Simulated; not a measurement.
# Te8K7RbMn4, r2SCAN: a self-consistent calculation at fixed positions

Program: an electronic-structure code (development build), plane waves with its own PAW datasets. The cell is a crystal's, with a point defect. It was generated, and needn't be a real material.

## Input

Lengths are in Å, energies in eV and positions fractional. Keys for the starting density, mixing and convergence are left out.

```yaml
crystal:
  lattice:
    - [3.778758, 7.121107, 10.386976]
    - [7.550375, 0.002827, 0.000656]
    - [3.777553, 7.116243, -3.458561]
  atoms:
    - { symbol: Te, position: [0.429312, 0.310738, 0.33995] }
    - { symbol: Te, position: [0.947551, 0.308844, 0.837601] }
    - { symbol: Te, position: [0.057478, 0.703863, 0.163505] }
    - { symbol: Te, position: [0.554828, 0.684365, 0.671578] }
    - { symbol: Te, position: [0.297929, 0.108789, 0.913847] }
    - { symbol: Te, position: [0.796072, 0.099033, 0.406577] }
    - { symbol: Te, position: [0.190454, 0.892088, 0.580226] }
    - { symbol: Te, position: [0.6981, 0.885256, 0.092205] }
    - { symbol: K, position: [0.084412, 0.165415, 0.214782] }
    - { symbol: K, position: [0.575869, 0.1874, 0.717275] }
    - { symbol: K, position: [0.429642, 0.815271, 0.295431] }
    - { symbol: Rb, position: [0.927004, 0.800803, 0.783436] }
    - { symbol: K, position: [0.166571, 0.486291, 0.527601] }
    - { symbol: K, position: [0.672706, 0.478821, 0.03392] }
    - { symbol: K, position: [0.316234, 0.55071, 0.962757] }
    - { symbol: K, position: [0.81835, 0.515132, 0.460557] }
    - { symbol: Mn, position: [0.133287, 0.005475, 0.87616] }
    - { symbol: Mn, position: [0.626328, 0.002729, 0.373558] }
    - { symbol: Mn, position: [0.381376, 0.021392, 0.624245] }
    - { symbol: Mn, position: [0.86952, 0.985511, 0.138763] }
kpoints:
  mp_grid: { grid: [2, 3, 3], shift: [0.0, 0.0, 0.5] }
magnetization:
  spin_polarized: false
scf:
  occupations: { method: fermi_dirac, width: 0.0496 }
  lower_state_search: "off"
hamiltonian:
  pseudopotentials: { kind: paw }
  xc: r2scan
basis:
  ecutwfc: 500
```

## Result

- Free energy: -85655.4660 eV per cell, -4282.7733 eV per atom (its zero depends on the PAW datasets)
- Energy extrapolated to zero smearing: -85655.3904 eV per cell
- Valence electrons: 260
- k-points at the start of the run: 10
- Spin: not polarised

Electrons near each atom are the smooth valence density's integral over a sphere (radii in Å: Te 1.40, K 1.40, Rb 1.40, Mn 1.40). The spheres may overlap, only waves up to 11 Å⁻¹ are summed, and the values aren't ionic charges.

| Atom | Electrons |
|---|---|
| Te 1 | 14.15 |
| Te 2 | 14.13 |
| Te 3 | 14.16 |
| Te 4 | 14.13 |
| Te 5 | 14.16 |
| Te 6 | 14.17 |
| Te 7 | 14.12 |
| Te 8 | 14.15 |
| K 9 | 7.82 |
| K 10 | 7.82 |
| K 11 | 7.81 |
| Rb 12 | 7.47 |
| K 13 | 7.83 |
| K 14 | 7.82 |
| K 15 | 7.82 |
| K 16 | 7.82 |
| Mn 17 | 14.06 |
| Mn 18 | 14.04 |
| Mn 19 | 14.05 |
| Mn 20 | 14.07 |

Long-wave Fourier components of the smooth valence density, as its integral over the cell times exp(-iG·r), in electrons:

| h k l | d, Å | Re | Im |
|---|---|---|---|
| 1 0 0 | 12.454 | -0.09 | -1.48 |
| 0 0 1 | 7.824 | -1.14 | -2.42 |
| 1 0 1 | 7.116 | 63.3 | -1.95 |
| 1 1 1 | 6.672 | 61.5 | -5.54 |
| 0 1 0 | 6.668 | 61.0 | 1.83 |
| 0 1 1 | 6.456 | 2.82 | -1.97 |
| 1 1 0 | 6.455 | -2.23 | 1.89 |
| 2 0 0 | 6.227 | -5.74 | -3.86 |
| 1 0 -1 | 6.224 | -0.40 | 0.70 |
| 2 1 1 | 5.437 | -4.10 | -2.60 |
| 1 -1 0 | 5.433 | 3.19 | -2.59 |
| 2 0 1 | 5.266 | -0.26 | 3.69 |
| 2 1 0 | 5.103 | 3.70 | -0.74 |
| 1 -1 -1 | 5.102 | 5.39 | 2.69 |

This state isn't known to be the ground state.
